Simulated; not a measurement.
# Tl4Pb2Hf2Se8, a composed functional: a self-consistent calculation at fixed positions

Program: an electronic-structure code (development build), plane waves with its own PAW datasets. The cell is a known structure type with other elements put in, then strained and with its atoms displaced. It was generated, and needn't be a real material.

## Input

Lengths are in Å, energies in eV and positions fractional. Keys for the starting density, mixing and convergence are left out.

```yaml
crystal:
  lattice:
    - [0.037137, 8.423606, -0.028764]
    - [7.977581, -4.176882, 0.138412]
    - [2.187226, 0.032147, -6.191323]
  atoms:
    - { symbol: Tl, position: [0.610666, 0.511522, 0.780992] }
    - { symbol: Tl, position: [0.1038, 0.476974, 0.740337] }
    - { symbol: Tl, position: [0.370143, 0.501836, 0.232389] }
    - { symbol: Tl, position: [0.881924, 0.497261, 0.265764] }
    - { symbol: Pb, position: [0.626779, 0.00796, 0.762083] }
    - { symbol: Pb, position: [0.351421, 0.993018, 0.20883] }
    - { symbol: Hf, position: [0.133145, 0.986344, 0.76591] }
    - { symbol: Hf, position: [0.870844, 0.987203, 0.259767] }
    - { symbol: Se, position: [0.168804, 0.179728, 0.022474] }
    - { symbol: Se, position: [0.017964, 0.834524, 0.48678] }
    - { symbol: Se, position: [0.775941, 0.836193, 0.000627] }
    - { symbol: Se, position: [0.970056, 0.168675, 0.511105] }
    - { symbol: Se, position: [0.438984, 0.223599, 0.549164] }
    - { symbol: Se, position: [0.240701, 0.770523, 0.958351] }
    - { symbol: Se, position: [0.552546, 0.789057, 0.463539] }
    - { symbol: Se, position: [0.787938, 0.234831, 0.04592] }
kpoints:
  mp_grid: { grid: [3, 3, 3], shift: [0.5, 0.0, 0.0] }
magnetization:
  spin_polarized: false
scf:
  occupations: { method: cold, width: 0.1901 }
  lower_state_search: "off"
hamiltonian:
  pseudopotentials: { kind: paw }
  xc:
    exchange: { pbe: { weight: 1.0, kappa: 1.2, mu: 0.1001 } }
    correlation: lda
basis:
  ecutwfc: 420
```

## Result

- Free energy: -143763.8425 eV per cell, -8985.2402 eV per atom (its zero depends on the PAW datasets)
- Energy extrapolated to zero smearing: -143763.8425 eV per cell
- Valence electrons: 260
- k-points at the start of the run: 14
- Spin: not polarised

Electrons near each atom are the smooth valence density's integral over a sphere (radii in Å: Tl 1.40, Pb 1.40, Hf 1.40, Se 1.40). The spheres may overlap, only waves up to 11 Å⁻¹ are summed, and the values aren't ionic charges.

| Atom | Electrons |
|---|---|
| Tl 1 | 11.18 |
| Tl 2 | 11.23 |
| Tl 3 | 11.21 |
| Tl 4 | 11.21 |
| Pb 5 | 12.03 |
| Pb 6 | 11.97 |
| Hf 7 | 24.05 |
| Hf 8 | 24.40 |
| Se 9 | 15.28 |
| Se 10 | 15.32 |
| Se 11 | 15.33 |
| Se 12 | 15.22 |
| Se 13 | 15.11 |
| Se 14 | 15.18 |
| Se 15 | 15.14 |
| Se 16 | 15.11 |

Long-wave Fourier components of the smooth valence density, as its integral over the cell times exp(-iG·r), in electrons:

| h k l | d, Å | Re | Im |
|---|---|---|---|
| 0 1 0 | 7.581 | 65.2 | 1.78 |
| 1 0 0 | 7.382 | 33.1 | 0.03 |
| 1 -1 0 | 7.345 | 31.2 | 7.60 |
| 0 0 1 | 6.224 | 6.14 | -1.39 |
| 0 1 1 | 5.801 | 1.29 | -0.53 |
| 1 0 1 | 5.189 | 29.0 | -8.05 |
| 1 -1 -1 | 5.138 | -35.1 | 6.59 |
| 1 -1 1 | 4.436 | 11.6 | -1.54 |
| 1 0 -1 | 4.420 | -17.5 | 1.47 |
| 1 1 0 | 4.345 | 25.3 | -4.77 |
| 1 -2 0 | 4.322 | 27.3 | -2.92 |
| 2 -1 0 | 4.212 | -22.0 | 2.62 |
| 0 1 -1 | 4.199 | -1.63 | 0.46 |
| 1 1 1 | 4.143 | 17.6 | -9.15 |

This state isn't known to be the ground state.
